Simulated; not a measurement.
# C2Rb2Pt, a composed functional: a self-consistent calculation at fixed positions

Program: an electronic-structure code (development build), plane waves with its own PAW datasets. The cell is a known structure type with other elements put in, at an estimated volume. It was generated, and needn't be a real material.

## Input

Lengths are in Å, energies in eV and positions fractional. Keys for the starting density, mixing and convergence are left out.

```yaml
crystal:
  lattice:
    - [5.592663, 0.0, 0.0]
    - [-2.796332, 4.843389, 0.0]
    - [0.0, 0.0, 5.194628]
  atoms:
    - { symbol: C, position: [0.0, 0.0, 0.3795] }
    - { symbol: C, position: [0.0, 0.0, 0.6205] }
    - { symbol: Rb, position: [0.3333, 0.6667, 0.2683] }
    - { symbol: Rb, position: [0.6667, 0.3333, 0.7317] }
    - { symbol: Pt, position: [0.0, 0.0, 0.0] }
kpoints:
  mp_grid: { grid: [2, 2, 2], shift: [0, 0, 0] }
magnetization:
  spin_polarized: false
scf:
  occupations: { method: fermi_dirac }
hamiltonian:
  pseudopotentials: { kind: paw }
  xc:
    exchange: pbe
    correlation: pbe
    exx: [{ coeff: 0.342, omega: 0.544 }, { coeff: 0.071 }]
basis:
  ecutwfc: 420
```

## Result

The hybrid ran on the mesh above. Its free energy and density were then corrected to a 4×4×4 mesh, by adding the change that a PBE run showed between the two meshes.

- Free energy: -19568.5615 eV per cell, -3913.7123 eV per atom (its zero depends on the PAW datasets)
- Valence electrons: 44
- k-points at the start of the run: 6
- Spin: not polarised

Electrons near each atom are the smooth valence density's integral over a sphere (radii in Å: C 1.06, Rb 1.40, Pt 1.40). The spheres may overlap, only waves up to 11 Å⁻¹ are summed, and the values aren't ionic charges.

| Atom | Electrons |
|---|---|
| C 1 | 4.36 |
| C 2 | 4.36 |
| Rb 3 | 7.46 |
| Rb 4 | 7.46 |
| Pt 5 | 17.33 |

Long-wave Fourier components of the smooth valence density, as its integral over the cell times exp(-iG·r), in electrons:

| h k l | d, Å | Re | Im |
|---|---|---|---|
| 0 0 1 | 5.195 | 8.76 | 0.00 |
| 1 -1 0 | 4.843 | 15.2 | 0.00 |
| 0 1 0 | 4.843 | 15.2 | 0.00 |
| 1 0 0 | 4.843 | 15.2 | 0.00 |
| 1 -1 1 | 3.542 | 17.8 | 0.00 |
| 1 -1 -1 | 3.542 | 0.37 | 0.00 |
| 0 1 1 | 3.542 | 17.8 | 0.00 |
| 0 1 -1 | 3.542 | 0.37 | 0.00 |
| 1 0 1 | 3.542 | 0.37 | 0.00 |
| 1 0 -1 | 3.542 | 17.8 | 0.00 |
| 1 -2 0 | 2.796 | 21.8 | 0.00 |
| 2 -1 0 | 2.796 | 21.8 | 0.00 |
| 1 1 0 | 2.796 | 21.8 | 0.00 |
| 0 0 2 | 2.597 | 3.14 | 0.00 |

This state isn't known to be the ground state.
